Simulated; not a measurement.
# Eu2Lu2Cu2Te6, PBE: a self-consistent calculation at fixed positions

Program: an electronic-structure code (development build), plane waves with its own PAW datasets. The cell is strained, with displaced atoms. It was generated, and needn't be a real material.

## Input

Lengths are in Å, energies in eV and positions fractional. Keys for the starting density, mixing and convergence are left out.

```yaml
crystal:
  lattice:
    - [4.332338, 0.001478, -0.074249]
    - [2.163711, -7.246506, -0.118992]
    - [0.192249, -0.127405, -11.150245]
  atoms:
    - { symbol: Eu, position: [0.763651, 0.479919, 0.7565] }
    - { symbol: Eu, position: [0.236363, 0.519259, 0.263253] }
    - { symbol: Lu, position: [0.018635, 0.996074, 0.007364] }
    - { symbol: Lu, position: [0.999194, 0.00274, 0.496761] }
    - { symbol: Cu, position: [0.458701, 0.03841, 0.750476] }
    - { symbol: Cu, position: [0.47952, 0.930648, 0.236305] }
    - { symbol: Te, position: [0.088726, 0.855826, 0.752555] }
    - { symbol: Te, position: [0.92679, 0.148374, 0.261347] }
    - { symbol: Te, position: [0.326558, 0.302083, 0.931855] }
    - { symbol: Te, position: [0.649116, 0.727732, 0.446282] }
    - { symbol: Te, position: [0.590668, 0.736928, 0.048886] }
    - { symbol: Te, position: [0.368444, 0.289705, 0.564374] }
kpoints:
  mp_grid: { grid: [4, 3, 2], shift: [0.5, 0.0, 0.5] }
magnetization:
  spin_polarized: false
scf:
  occupations: { method: fermi_dirac }
  lower_state_search: "off"
hamiltonian:
  pseudopotentials: { kind: paw }
  xc: pbe
basis:
  ecutwfc: 420
```

## Result

- Free energy: -102126.5186 eV per cell, -8510.5432 eV per atom (its zero depends on the PAW datasets)
- Energy extrapolated to zero smearing: -102125.5708 eV per cell
- Valence electrons: 218
- k-points at the start of the run: 12
- Spin: not polarised

Electrons near each atom are the smooth valence density's integral over a sphere (radii in Å: Eu 1.40, Lu 1.40, Cu 1.40, Te 1.40). The spheres may overlap, only waves up to 11 Å⁻¹ are summed, and the values aren't ionic charges.

| Atom | Electrons |
|---|---|
| Eu 1 | 14.70 |
| Eu 2 | 14.69 |
| Lu 3 | 22.84 |
| Lu 4 | 22.83 |
| Cu 5 | 18.53 |
| Cu 6 | 18.51 |
| Te 7 | 14.29 |
| Te 8 | 14.28 |
| Te 9 | 14.18 |
| Te 10 | 14.20 |
| Te 11 | 14.29 |
| Te 12 | 14.18 |

Long-wave Fourier components of the smooth valence density, as its integral over the cell times exp(-iG·r), in electrons:

| h k l | d, Å | Re | Im |
|---|---|---|---|
| 0 0 1 | 11.143 | 0.09 | 1.25 |
| 0 1 0 | 7.246 | 56.2 | 4.15 |
| 0 1 1 | 6.139 | 14.1 | 0.69 |
| 0 1 -1 | 6.012 | -11.3 | 5.13 |
| 0 0 2 | 5.572 | -5.58 | 2.89 |
| 0 1 2 | 4.466 | 14.8 | -5.62 |
| 0 1 -2 | 4.369 | 10.8 | 7.62 |
| 1 0 0 | 4.151 | -0.04 | -12.9 |
| 1 1 0 | 4.148 | 3.56 | -12.8 |
| 1 1 1 | 3.938 | -7.91 | -11.4 |
| 1 0 1 | 3.924 | -0.29 | -7.52 |
| 1 0 -1 | 3.856 | -5.04 | -4.37 |
| 1 1 -1 | 3.838 | 6.41 | -2.12 |
| 0 0 3 | 3.714 | -1.01 | -2.08 |

This state isn't known to be the ground state.
